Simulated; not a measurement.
# Au4Lu4, r2SCAN: a self-consistent calculation at fixed positions

Program: an electronic-structure code (development build), plane waves with its own PAW datasets. The cell is strained, with displaced atoms. It was generated, and needn't be a real material.

## Input

Lengths are in Å, energies in eV and positions fractional. Keys for the starting density, mixing and convergence are left out.

```yaml
crystal:
  lattice:
    - [7.1798, 3.579522, -0.015269]
    - [-0.014897, 7.188838, -0.000401]
    - [-0.007534, -0.0002, 3.601096]
  atoms:
    - { symbol: Au, position: [0.000682, 0.99602, 0.993831] }
    - { symbol: Au, position: [0.999463, 0.499195, 0.00524] }
    - { symbol: Au, position: [0.495316, 0.252916, 0.003702] }
    - { symbol: Au, position: [0.495096, 0.752884, 0.023725] }
    - { symbol: Lu, position: [0.245451, 0.130543, 0.501161] }
    - { symbol: Lu, position: [0.247813, 0.625419, 0.494718] }
    - { symbol: Lu, position: [0.757528, 0.37782, 0.495133] }
    - { symbol: Lu, position: [0.75029, 0.877194, 0.49648] }
kpoints:
  mp_grid: { grid: [3, 3, 5], shift: [0.0, 0.0, 0.5] }
magnetization:
  spin_polarized: false
scf:
  occupations: { method: fermi_dirac }
  lower_state_search: "off"
hamiltonian:
  pseudopotentials: { kind: paw }
  xc: r2scan
basis:
  ecutwfc: 500
```

## Result

- Free energy: -111635.8536 eV per cell, -13954.4817 eV per atom (its zero depends on the PAW datasets)
- Energy extrapolated to zero smearing: -111635.7780 eV per cell
- Valence electrons: 176
- k-points at the start of the run: 23
- Spin: not polarised

Electrons near each atom are the smooth valence density's integral over a sphere (radii in Å: Au 1.40, Lu 1.40). The spheres may overlap, only waves up to 11 Å⁻¹ are summed, and the values aren't ionic charges.

| Atom | Electrons |
|---|---|
| Au 1 | 17.91 |
| Au 2 | 17.92 |
| Au 3 | 17.89 |
| Au 4 | 17.89 |
| Lu 5 | 22.73 |
| Lu 6 | 22.73 |
| Lu 7 | 22.72 |
| Lu 8 | 22.72 |

Long-wave Fourier components of the smooth valence density, as its integral over the cell times exp(-iG·r), in electrons:

| h k l | d, Å | Re | Im |
|---|---|---|---|
| 1 0 0 | 7.187 | 2.12 | -1.08 |
| 0 1 0 | 6.440 | -0.59 | -0.10 |
| 1 1 0 | 6.419 | -1.07 | -0.27 |
| 1 -1 0 | 3.995 | 0.03 | 0.87 |
| 2 1 0 | 3.979 | 1.23 | -1.30 |
| 0 0 1 | 3.601 | -21.3 | -3.75 |
| 1 2 0 | 3.594 | -21.1 | 3.37 |
| 2 0 0 | 3.594 | -21.1 | 1.87 |
| 1 0 -1 | 3.225 | -1.92 | -2.94 |
| 0 2 0 | 3.220 | -0.22 | 1.68 |
| 1 0 1 | 3.214 | -1.08 | 1.47 |
| 2 2 0 | 3.209 | -3.05 | 0.30 |
| 0 1 1 | 3.146 | 2.38 | 1.92 |
| 1 1 -1 | 3.143 | 2.06 | 0.38 |

This state isn't known to be the ground state.
